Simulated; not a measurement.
# Co2Cl4, PBEsol +U: a self-consistent calculation at fixed positions

Program: an electronic-structure code (development build), plane waves with its own PAW datasets. The cell is a known structure type with other elements put in, at an estimated volume. It was generated, and needn't be a real material.

## Input

Lengths are in Å, energies in eV and positions fractional. Keys for the starting density, mixing and convergence are left out.

```yaml
crystal:
  lattice:
    - [5.78325219, 0.0, 0.0]
    - [0.0, 5.78325219, 0.0]
    - [0.0, 0.0, 3.80163052]
  atoms:
    - { symbol: Co, position: [0.0, 0.0, 0.0], spin: 3.0 }
    - { symbol: Co, position: [0.5, 0.5, 0.5], spin: -3.0 }
    - { symbol: Cl, position: [0.304, 0.304, 0.0] }
    - { symbol: Cl, position: [0.696, 0.696, 0.0] }
    - { symbol: Cl, position: [0.804, 0.196, 0.5] }
    - { symbol: Cl, position: [0.196, 0.804, 0.5] }
kpoints:
  mp_grid: { grid: [3, 3, 5], shift: [0.0, 0.0, 0.5] }
magnetization:
  spin_polarized: true
scf:
  occupations: { method: fermi_dirac, width: 0.0167 }
hamiltonian:
  pseudopotentials: { kind: paw }
  xc: pbesol
  hubbard:
    projectors: all-electron-ortho-atomic
    sites: [{ species: Co, l: d, u_eff: 3.56 }]
basis:
  ecutwfc: 420
```

## Result

- Free energy: -14430.2636 eV per cell, -2405.0439 eV per atom (its zero depends on the PAW datasets)
- Energy extrapolated to zero smearing: -14430.2636 eV per cell
- Valence electrons: 62
- k-points at the start of the run: 12
- Spin: collinear
- Total spin moment of the cell: about 0.0 μB

Electrons near each atom are the smooth valence density's integral over a sphere (radii in Å: Co 1.39, Cl 1.28). The spheres may overlap, only waves up to 11 Å⁻¹ are summed, and the values aren't ionic charges. The spin moments are the program's own, from other spheres that don't overlap.

| Atom | Electrons | Spin moment, μB |
|---|---|---|
| Co 1 | 15.96 | 2.62 |
| Co 2 | 15.96 | -2.62 |
| Cl 3 | 6.22 | -0.03 |
| Cl 4 | 6.22 | -0.03 |
| Cl 5 | 6.22 | 0.03 |
| Cl 6 | 6.22 | 0.03 |

Long-wave Fourier components of the smooth valence density, as its integral over the cell times exp(-iG·r), in electrons:

| h k l | d, Å | Re | Im |
|---|---|---|---|
| 1 1 0 | 4.089 | 30.0 | 0.00 |
| 1 -1 0 | 4.089 | 30.0 | 0.00 |
| 0 1 1 | 3.177 | 20.4 | 0.00 |
| 0 1 -1 | 3.177 | 20.4 | 0.00 |
| 1 0 1 | 3.177 | 20.4 | 0.00 |
| 1 0 -1 | 3.177 | 20.4 | 0.00 |
| 0 2 0 | 2.892 | 14.2 | 0.00 |
| 2 0 0 | 2.892 | 14.2 | 0.00 |
| 1 1 1 | 2.784 | -11.0 | 0.00 |
| 1 1 -1 | 2.784 | -11.0 | 0.00 |
| 1 -1 1 | 2.784 | 11.0 | 0.00 |
| 1 -1 -1 | 2.784 | 11.0 | 0.00 |
| 1 2 0 | 2.586 | 6.48 | 0.00 |
| 1 -2 0 | 2.586 | -6.48 | 0.00 |

This state isn't known to be the ground state.
